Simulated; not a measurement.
# Ca4Pd2Ge6, PBE: a self-consistent calculation at fixed positions

Program: an electronic-structure code (development build), plane waves with its own PAW datasets. The cell is strained, with displaced atoms. It was generated, and needn't be a real material.

## Input

Lengths are in Å, energies in eV and positions fractional. Keys for the starting density, mixing and convergence are left out.

```yaml
crystal:
  lattice:
    - [4.437055, 7.579545, 0.042739]
    - [-4.241586, 7.466691, 0.050543]
    - [-0.003852, 0.026587, 4.323608]
  atoms:
    - { symbol: Ca, position: [0.999669, 0.000601, 0.507988] }
    - { symbol: Ca, position: [0.520167, 0.986277, 0.992898] }
    - { symbol: Ca, position: [0.006381, 0.502259, 0.989474] }
    - { symbol: Ca, position: [0.496874, 0.493578, 0.00162] }
    - { symbol: Pd, position: [0.325589, 0.338692, 0.986904] }
    - { symbol: Pd, position: [0.667672, 0.655755, 0.025784] }
    - { symbol: Ge, position: [0.167987, 0.172036, 0.999936] }
    - { symbol: Ge, position: [0.824175, 0.334882, 0.996784] }
    - { symbol: Ge, position: [0.661726, 0.166946, 0.972698] }
    - { symbol: Ge, position: [0.839485, 0.831669, 0.996632] }
    - { symbol: Ge, position: [0.158601, 0.65694, 0.009878] }
    - { symbol: Ge, position: [0.315272, 0.83652, 0.010016] }
kpoints:
  mp_grid: { grid: [3, 3, 4], shift: [0.5, 0.0, 0.5] }
magnetization:
  spin_polarized: false
scf:
  occupations: { method: fermi_dirac }
  lower_state_search: "off"
hamiltonian:
  pseudopotentials: { kind: paw }
  xc: pbe
basis:
  ecutwfc: 420
```

## Result

- Free energy: -46977.8583 eV per cell, -3914.8215 eV per atom (its zero depends on the PAW datasets)
- Energy extrapolated to zero smearing: -46977.8349 eV per cell
- Valence electrons: 160
- k-points at the start of the run: 18
- Spin: not polarised

Electrons near each atom are the smooth valence density's integral over a sphere (radii in Å: Ca 1.40, Pd 1.40, Ge 1.40). The spheres may overlap, only waves up to 11 Å⁻¹ are summed, and the values aren't ionic charges.

| Atom | Electrons |
|---|---|
| Ca 1 | 8.38 |
| Ca 2 | 9.10 |
| Ca 3 | 9.29 |
| Ca 4 | 9.22 |
| Pd 5 | 17.69 |
| Pd 6 | 17.58 |
| Ge 7 | 13.18 |
| Ge 8 | 13.22 |
| Ge 9 | 13.28 |
| Ge 10 | 13.28 |
| Ge 11 | 13.39 |
| Ge 12 | 13.11 |

Long-wave Fourier components of the smooth valence density, as its integral over the cell times exp(-iG·r), in electrons:

| h k l | d, Å | Re | Im |
|---|---|---|---|
| 1 0 0 | 7.602 | -1.66 | -0.21 |
| 1 1 0 | 7.521 | -3.28 | 3.00 |
| 0 1 0 | 7.433 | -6.35 | -0.44 |
| 2 1 0 | 4.391 | 5.99 | 2.01 |
| 1 -1 0 | 4.338 | 6.22 | -1.13 |
| 0 0 1 | 4.323 | 112 | 0.96 |
| 1 2 0 | 4.293 | 6.11 | -0.14 |
| 2 0 0 | 3.801 | -22.4 | -5.11 |
| 1 1 1 | 3.768 | -20.2 | 2.60 |
| 1 0 1 | 3.765 | -14.5 | -0.16 |
| 2 2 0 | 3.760 | -20.6 | -4.04 |
| 1 0 -1 | 3.751 | -13.9 | -0.71 |
| 0 1 1 | 3.750 | -12.7 | 1.49 |
| 1 1 -1 | 3.728 | -11.1 | 2.31 |

This state isn't known to be the ground state.
